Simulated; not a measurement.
# Co2O2, PBE +U: a self-consistent calculation at fixed positions

Program: an electronic-structure code (development build), plane waves with its own PAW datasets. The cell is a known structure type with other elements put in, at an estimated volume. It was generated, and needn't be a real material.

## Input

Lengths are in Å, energies in eV and positions fractional. Keys for the starting density, mixing and convergence are left out.

```yaml
crystal:
  lattice:
    - [4.34915452, 2.17457726, 2.17457726]
    - [2.17457726, 4.34915452, 2.17457726]
    - [2.17457726, 2.17457726, 4.34915452]
  atoms:
    - { symbol: Co, position: [0.0, 0.0, 0.0], spin: 3.0 }
    - { symbol: Co, position: [0.5, 0.5, 0.5], spin: -3.0 }
    - { symbol: O, position: [0.25, 0.25, 0.25] }
    - { symbol: O, position: [0.75, 0.75, 0.75] }
kpoints:
  mp_grid: { grid: [7, 7, 7], shift: [0.0, 0.0, 0.0] }
magnetization:
  spin_polarized: true
scf:
  occupations: { method: fermi_dirac }
hamiltonian:
  pseudopotentials: { kind: paw }
  xc: pbe
  hubbard:
    sites: [{ species: Co, l: d, u_eff: 5.1 }]
    projectors: all-electron-ortho-atomic
basis:
  ecutwfc: 420
```

## Result

- Free energy: -11382.4645 eV per cell, -2845.6161 eV per atom (its zero depends on the PAW datasets)
- Energy extrapolated to zero smearing: -11382.4645 eV per cell
- Valence electrons: 46
- k-points at the start of the run: 44
- Spin: collinear
- Total spin moment of the cell: about 0.0 μB

Electrons near each atom are the smooth valence density's integral over a sphere (radii in Å: Co 1.39, O 0.95). The spheres may overlap, only waves up to 11 Å⁻¹ are summed, and the values aren't ionic charges. The spin moments are the program's own, from other spheres that don't overlap.

| Atom | Electrons | Spin moment, μB |
|---|---|---|
| Co 1 | 16.24 | 2.61 |
| Co 2 | 16.24 | -2.61 |
| O 3 | 5.74 | 0.00 |
| O 4 | 5.74 | 0.00 |

Long-wave Fourier components of the smooth valence density, as its integral over the cell times exp(-iG·r), in electrons:

| h k l | d, Å | Re | Im |
|---|---|---|---|
| 0 1 1 | 2.511 | 14.7 | 0.00 |
| 1 0 1 | 2.511 | 14.7 | 0.00 |
| 1 1 0 | 2.511 | 14.7 | 0.00 |
| 2 2 2 | 2.511 | 14.8 | 0.00 |
| 1 1 2 | 2.175 | 27.2 | 0.00 |
| 1 2 1 | 2.175 | 27.2 | 0.00 |
| 2 1 1 | 2.175 | 27.2 | 0.00 |
| 0 1 -1 | 1.538 | 18.3 | 0.00 |
| 1 0 -1 | 1.538 | 18.3 | 0.00 |
| 1 -1 0 | 1.538 | 18.3 | 0.00 |
| 3 3 2 | 1.538 | 18.7 | 0.00 |
| 2 3 3 | 1.538 | 18.7 | 0.00 |
| 3 2 3 | 1.538 | 18.7 | 0.00 |
| 0 0 2 | 1.311 | 9.14 | 0.00 |

This state isn't known to be the ground state.
